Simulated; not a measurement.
# Hg2CuNa, PBEsol with spin-orbit coupling: a self-consistent calculation at fixed positions

Program: an electronic-structure code (development build), plane waves with its own PAW datasets. The cell is a known structure type with other elements put in, then strained and with its atoms displaced. It was generated, and needn't be a real material.

## Input

Lengths are in Å, energies in eV and positions fractional. Keys for the starting density, mixing and convergence are left out.

```yaml
crystal:
  lattice:
    - [-0.011396, 3.62596, 3.613582]
    - [3.605983, -0.010971, 3.613156]
    - [3.600277, 3.619828, -0.005264]
  atoms:
    - { symbol: Hg, position: [0.709539, 0.820887, 0.761512] }
    - { symbol: Cu, position: [0.49586, 0.532524, 0.486463], spin: 1, spin_axis: [0.70519, 0.70902, -0.00103] }
    - { symbol: Na, position: [0.247788, 0.235725, 0.280809] }
    - { symbol: Hg, position: [0.029017, 0.000986, 0.005265] }
kpoints:
  mp_grid: { grid: [4, 4, 4], shift: [0.0, 0.0, 0.0] }
magnetization:
  noncollinear: true
  spin_orbit: true
scf:
  occupations: { method: fermi_dirac }
hamiltonian:
  pseudopotentials: { kind: paw_fr }
  xc: pbesol
basis:
  ecutwfc: 420
```

## Result

- Free energy: -35480.0178 eV per cell, -8870.0045 eV per atom (its zero depends on the PAW datasets)
- Energy extrapolated to zero smearing: -35479.9918 eV per cell
- Valence electrons: 68
- k-points at the start of the run: 64
- Spin: spinor wavefunctions, with every site's spin moment under 0.01 μB

Electrons near each atom are the smooth valence density's integral over a sphere (radii in Å: Hg 1.40, Cu 1.40, Na 1.40). The spheres may overlap, only waves up to 11 Å⁻¹ are summed, and the values aren't ionic charges.

| Atom | Electrons |
|---|---|
| Hg 1 | 18.51 |
| Cu 2 | 18.04 |
| Na 3 | 8.29 |
| Hg 4 | 18.51 |

Long-wave Fourier components of the smooth valence density, as its integral over the cell times exp(-iG·r), in electrons:

| h k l | d, Å | Re | Im |
|---|---|---|---|
| 1 0 0 | 4.184 | -4.96 | 4.32 |
| 0 1 0 | 4.184 | 6.76 | 9.79 |
| 0 0 1 | 4.175 | -1.20 | 6.22 |
| 1 1 1 | 4.167 | -4.60 | -9.39 |
| 1 0 1 | 3.628 | 8.53 | -2.62 |
| 1 1 0 | 3.616 | 8.39 | -3.50 |
| 0 1 1 | 3.609 | 10.4 | 5.37 |
| 1 -1 0 | 2.565 | 38.0 | 7.62 |
| 0 1 -1 | 2.563 | 39.5 | -5.73 |
| 2 1 1 | 2.559 | 40.1 | -5.68 |
| 1 0 -1 | 2.556 | 40.1 | 2.31 |
| 1 1 2 | 2.553 | 39.7 | -8.03 |
| 1 2 1 | 2.552 | 37.5 | -13.3 |
| 1 -1 1 | 2.189 | -9.65 | -3.95 |

This state isn't known to be the ground state.
